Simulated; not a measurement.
# Na4F24P4Cl, r2SCAN: a self-consistent calculation at fixed positions

Program: an electronic-structure code (development build), plane waves with its own PAW datasets. The cell is a crystal's, with a point defect. It was generated, and needn't be a real material.

## Input

Lengths are in Å, energies in eV and positions fractional. Keys for the starting density, mixing and convergence are left out.

```yaml
crystal:
  lattice:
    - [-7.782414, -0.029007, 0.00246]
    - [-0.00246, -0.005397, 7.881298]
    - [3.921444, 7.812729, -3.947276]
  atoms:
    - { symbol: Na, position: [0.755648, 0.749968, 0.501081] }
    - { symbol: Na, position: [0.24722, 0.252534, 0.502092] }
    - { symbol: Na, position: [0.996152, 0.498291, 0.997737] }
    - { symbol: Na, position: [0.49775, 0.001435, 0.998562] }
    - { symbol: F, position: [0.550545, 0.25088, 0.503009] }
    - { symbol: F, position: [0.04516, 0.745571, 0.499717] }
    - { symbol: F, position: [0.797866, 0.000419, 0.001227] }
    - { symbol: F, position: [0.296994, 0.50206, 0.999503] }
    - { symbol: F, position: [0.60223, 0.603945, 0.203543] }
    - { symbol: F, position: [0.10574, 0.104976, 0.204702] }
    - { symbol: F, position: [0.854658, 0.354443, 0.706551] }
    - { symbol: F, position: [0.35479, 0.842022, 0.698909] }
    - { symbol: F, position: [0.705676, 0.49919, 0.999224] }
    - { symbol: F, position: [0.202789, 0.000272, 0.002598] }
    - { symbol: F, position: [0.951266, 0.24878, 0.493579] }
    - { symbol: F, position: [0.451637, 0.748833, 0.495984] }
    - { symbol: F, position: [0.899529, 0.903108, 0.799616] }
    - { symbol: F, position: [0.399884, 0.40733, 0.798425] }
    - { symbol: F, position: [0.651506, 0.146572, 0.295644] }
    - { symbol: F, position: [0.149599, 0.645527, 0.29821] }
    - { symbol: F, position: [0.006245, 0.206192, 0.002769] }
    - { symbol: F, position: [0.502226, 0.701987, 0.998182] }
    - { symbol: F, position: [0.751273, 0.454318, 0.501673] }
    - { symbol: F, position: [0.246264, 0.95419, 0.500852] }
    - { symbol: F, position: [0.748087, 0.048863, 0.498697] }
    - { symbol: F, position: [0.242469, 0.54606, 0.495809] }
    - { symbol: F, position: [0.994323, 0.79938, 0.997255] }
    - { symbol: F, position: [0.497404, 0.300779, 0.998124] }
    - { symbol: P, position: [0.998669, 0.000576, 0.995878] }
    - { symbol: P, position: [0.498132, 0.498381, 0.993234] }
    - { symbol: P, position: [0.752747, 0.248248, 0.502746] }
    - { symbol: P, position: [0.249419, 0.75731, 0.510968] }
    - { symbol: Cl, position: [0.623426, 0.19715, 0.777748] }
kpoints:
  mp_grid: { grid: [3, 3, 3], shift: [0.0, 0.5, 0.5] }
magnetization:
  spin_polarized: false
scf:
  occupations: { method: fermi_dirac }
  lower_state_search: "off"
hamiltonian:
  pseudopotentials: { kind: paw }
  xc: r2scan
basis:
  ecutwfc: 500
```

## Result

- Free energy: -29529.2453 eV per cell, -894.8256 eV per atom (its zero depends on the PAW datasets)
- Energy extrapolated to zero smearing: -29529.1282 eV per cell
- Valence electrons: 231
- k-points at the start of the run: 14
- Spin: not polarised

Electrons near each atom are the smooth valence density's integral over a sphere (radii in Å: Na 1.40, F 0.96, P 1.39, Cl 1.28). The spheres may overlap, only waves up to 11 Å⁻¹ are summed, and the values aren't ionic charges.

| Atom | Electrons |
|---|---|
| Na 1 | 8.27 |
| Na 2 | 8.27 |
| Na 3 | 8.28 |
| Na 4 | 8.25 |
| F 5 | 6.91 |
| F 6 | 6.93 |
| F 7 | 6.90 |
| F 8 | 6.90 |
| F 9 | 6.86 |
| F 10 | 6.88 |
| F 11 | 6.90 |
| F 12 | 6.99 |
| F 13 | 6.89 |
| F 14 | 6.92 |
| F 15 | 6.90 |
| F 16 | 6.87 |
| F 17 | 6.94 |
| F 18 | 6.96 |
| F 19 | 6.88 |
| F 20 | 6.86 |
| F 21 | 6.89 |
| F 22 | 6.90 |
| F 23 | 6.87 |
| F 24 | 6.89 |
| F 25 | 6.92 |
| F 26 | 6.89 |
| F 27 | 6.90 |
| F 28 | 6.90 |
| P 29 | 12.06 |
| P 30 | 12.00 |
| P 31 | 11.72 |
| P 32 | 12.05 |
| Cl 33 | 6.04 |

Long-wave Fourier components of the smooth valence density, as its integral over the cell times exp(-iG·r), in electrons:

| h k l | d, Å | Re | Im |
|---|---|---|---|
| 0 0 1 | 7.795 | 1.12 | 6.46 |
| 0 1 -1 | 7.038 | -4.69 | -2.62 |
| 0 1 0 | 7.030 | 0.97 | -5.76 |
| 1 0 -1 | 6.984 | 3.01 | 5.63 |
| 1 0 0 | 6.942 | -3.21 | 4.53 |
| 1 1 -1 | 5.539 | 5.69 | -2.98 |
| 1 -1 0 | 5.536 | -4.95 | -1.41 |
| 1 1 -2 | 4.529 | 23.8 | -5.52 |
| 1 -1 -1 | 4.523 | 22.3 | 4.13 |
| 1 -1 1 | 4.504 | 27.7 | -4.92 |
| 1 1 0 | 4.502 | 26.4 | 4.26 |
| 0 1 -2 | 4.341 | -2.92 | 4.66 |
| 1 0 -2 | 4.337 | 6.01 | -2.75 |
| 0 1 1 | 4.336 | 4.49 | -0.30 |

This state isn't known to be the ground state.
